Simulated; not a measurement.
# O8Tl4As2Li2, r2SCAN: a self-consistent calculation at fixed positions

Program: an electronic-structure code (development build), plane waves with its own PAW datasets. The cell is a known structure type with other elements put in, at an estimated volume. It was generated, and needn't be a real material.

## Input

Lengths are in Å, energies in eV and positions fractional. Keys for the starting density, mixing and convergence are left out.

```yaml
crystal:
  lattice:
    - [5.542472, 0.0, 0.0]
    - [2.771236, -5.684659, 0.0]
    - [0.0, 0.0, -7.617647]
  atoms:
    - { symbol: O, position: [0.3648, 0.2704, 0.3687] }
    - { symbol: O, position: [0.6352, 0.7296, 0.8687] }
    - { symbol: Tl, position: [0.3953, 0.2094, 0.0] }
    - { symbol: Tl, position: [0.6047, 0.7906, 0.5] }
    - { symbol: O, position: [0.1687, 0.6626, 0.5136] }
    - { symbol: O, position: [0.8313, 0.3374, 0.0136] }
    - { symbol: As, position: [0.3031, 0.3938, 0.5543] }
    - { symbol: As, position: [0.6969, 0.6062, 0.0543] }
    - { symbol: Li, position: [0.7932, 0.4136, 0.7661] }
    - { symbol: Li, position: [0.2068, 0.5864, 0.2661] }
    - { symbol: O, position: [0.1039, 0.3212, 0.6587] }
    - { symbol: O, position: [0.8961, 0.6788, 0.1587] }
    - { symbol: O, position: [0.5749, 0.3212, 0.6587] }
    - { symbol: O, position: [0.4251, 0.6788, 0.1587] }
    - { symbol: Tl, position: [0.9357, 0.1286, 0.3484] }
    - { symbol: Tl, position: [0.0643, 0.8714, 0.8484] }
kpoints:
  mp_grid: { grid: [4, 3, 3], shift: [0.5, 0.5, 0.0] }
magnetization:
  spin_polarized: false
scf:
  occupations: { method: methfessel_paxton, width: 0.0479 }
  lower_state_search: "off"
hamiltonian:
  pseudopotentials: { kind: paw }
  xc: r2scan
basis:
  ecutwfc: 500
```

## Result

- Free energy: -60521.3881 eV per cell, -3782.5868 eV per atom (its zero depends on the PAW datasets)
- Energy extrapolated to zero smearing: -60521.3881 eV per cell
- Valence electrons: 136
- k-points at the start of the run: 12
- Spin: not polarised

Electrons near each atom are the smooth valence density's integral over a sphere (radii in Å: O 0.95, Tl 1.40, As 1.40, Li 1.40). The spheres may overlap, only waves up to 11 Å⁻¹ are summed, and the values aren't ionic charges.

| Atom | Electrons |
|---|---|
| O 1 | 5.95 |
| O 2 | 5.95 |
| Tl 3 | 11.14 |
| Tl 4 | 11.14 |
| O 5 | 5.99 |
| O 6 | 5.99 |
| As 7 | 18.88 |
| As 8 | 18.88 |
| Li 9 | 4.68 |
| Li 10 | 4.68 |
| O 11 | 5.95 |
| O 12 | 5.95 |
| O 13 | 5.95 |
| O 14 | 5.95 |
| Tl 15 | 11.13 |
| Tl 16 | 11.13 |

Long-wave Fourier components of the smooth valence density, as its integral over the cell times exp(-iG·r), in electrons:

| h k l | d, Å | Re | Im |
|---|---|---|---|
| 0 1 0 | 5.685 | -21.7 | 0.00 |
| 1 0 0 | 4.982 | -7.25 | 0.00 |
| 1 1 0 | 4.982 | -7.25 | 0.00 |
| 0 1 1 | 4.556 | 3.88 | 12.0 |
| 0 1 -1 | 4.556 | -3.88 | 12.0 |
| 1 0 1 | 4.170 | 5.10 | 21.4 |
| 1 0 -1 | 4.170 | -5.10 | 21.4 |
| 1 1 1 | 4.170 | -5.10 | -21.4 |
| 1 1 -1 | 4.170 | 5.10 | -21.4 |
| 0 0 2 | 3.809 | 25.4 | -7.37 |
| 0 1 2 | 3.164 | -10.1 | 26.1 |
| 0 1 -2 | 3.164 | -10.1 | -26.1 |
| 1 2 0 | 3.128 | 24.9 | 0.00 |
| 1 -1 0 | 3.128 | 24.9 | 0.00 |

This state isn't known to be the ground state.
